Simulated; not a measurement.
# S4Cs2Fe2, r2SCAN: a self-consistent calculation at fixed positions

Program: an electronic-structure code (development build), plane waves with its own PAW datasets. The cell matches entry 1534325 of the Crystallography Open Database, at 0.972 times its volume per atom.

## Input

Lengths are in Å, energies in eV and positions fractional. Keys for the starting density, mixing and convergence are left out.

```yaml
crystal:
  lattice:
    - [-3.53083939, 5.90288998, 2.68403219]
    - [3.53083939, -5.90288998, 2.68403219]
    - [3.53083939, 5.90288998, -2.68403219]
  atoms:
    - { symbol: S, position: [0.0, 0.244, 0.244] }
    - { symbol: S, position: [0.0, 0.756, 0.756] }
    - { symbol: Cs, position: [0.329, 0.0, 0.329] }
    - { symbol: Cs, position: [0.671, 0.0, 0.671] }
    - { symbol: Fe, position: [0.242, 0.242, 0.0] }
    - { symbol: Fe, position: [0.758, 0.758, 0.0] }
    - { symbol: S, position: [0.651, 0.5, 0.151] }
    - { symbol: S, position: [0.349, 0.5, 0.849] }
kpoints:
  mp_grid: { grid: [4, 4, 3], shift: [0.0, 0.0, 0.5] }
magnetization:
  spin_polarized: true
scf:
  occupations: { method: fermi_dirac }
hamiltonian:
  pseudopotentials: { kind: paw }
  xc: r2scan
basis:
  ecutwfc: 500
```

## Result

- Free energy: -23975.5173 eV per cell, -2996.9397 eV per atom (its zero depends on the PAW datasets)
- Energy extrapolated to zero smearing: -23975.5167 eV per cell
- Valence electrons: 74
- k-points at the start of the run: 26 (the crystal's symmetry wasn't imposed)
- Spin: collinear
- Total spin moment of the cell: about 0.0 μB

Electrons near each atom are the smooth valence density's integral over a sphere (radii in Å: S 1.32, Cs 1.40, Fe 1.40). The spheres may overlap, only waves up to 11 Å⁻¹ are summed, and the values aren't ionic charges. The spin moments are the program's own, from other spheres that don't overlap.

| Atom | Electrons | Spin moment, μB |
|---|---|---|
| S 1 | 5.49 | 0.00 |
| S 2 | 5.49 | 0.00 |
| Cs 3 | 6.69 | 0.00 |
| Cs 4 | 6.69 | 0.00 |
| Fe 5 | 15.99 | -3.14 |
| Fe 6 | 15.99 | 3.14 |
| S 7 | 5.42 | 0.00 |
| S 8 | 5.42 | 0.00 |

Long-wave Fourier components of the smooth valence density, as its integral over the cell times exp(-iG·r), in electrons:

| h k l | d, Å | Re | Im |
|---|---|---|---|
| 1 -1 0 | 6.060 | 28.8 | 0.00 |
| 0 0 1 | 6.060 | 28.8 | 0.00 |
| 1 -1 1 | 5.903 | 28.3 | 0.00 |
| 0 1 -1 | 4.887 | -0.28 | 0.00 |
| 1 0 0 | 4.887 | -0.28 | 0.00 |
| 0 1 0 | 4.274 | 3.44 | 0.00 |
| 1 0 -1 | 4.274 | 3.44 | 0.00 |
| 1 -1 -1 | 3.531 | 32.3 | 0.00 |
| 0 1 -2 | 3.462 | -0.57 | 0.00 |
| 1 0 1 | 3.462 | -0.57 | 0.00 |
| 1 -2 1 | 3.462 | -0.57 | 0.00 |
| 2 -1 0 | 3.462 | -0.57 | 0.00 |
| 1 -1 2 | 3.438 | 25.8 | 0.00 |
| 2 -2 1 | 3.438 | 25.8 | 0.00 |

This state isn't known to be the ground state.
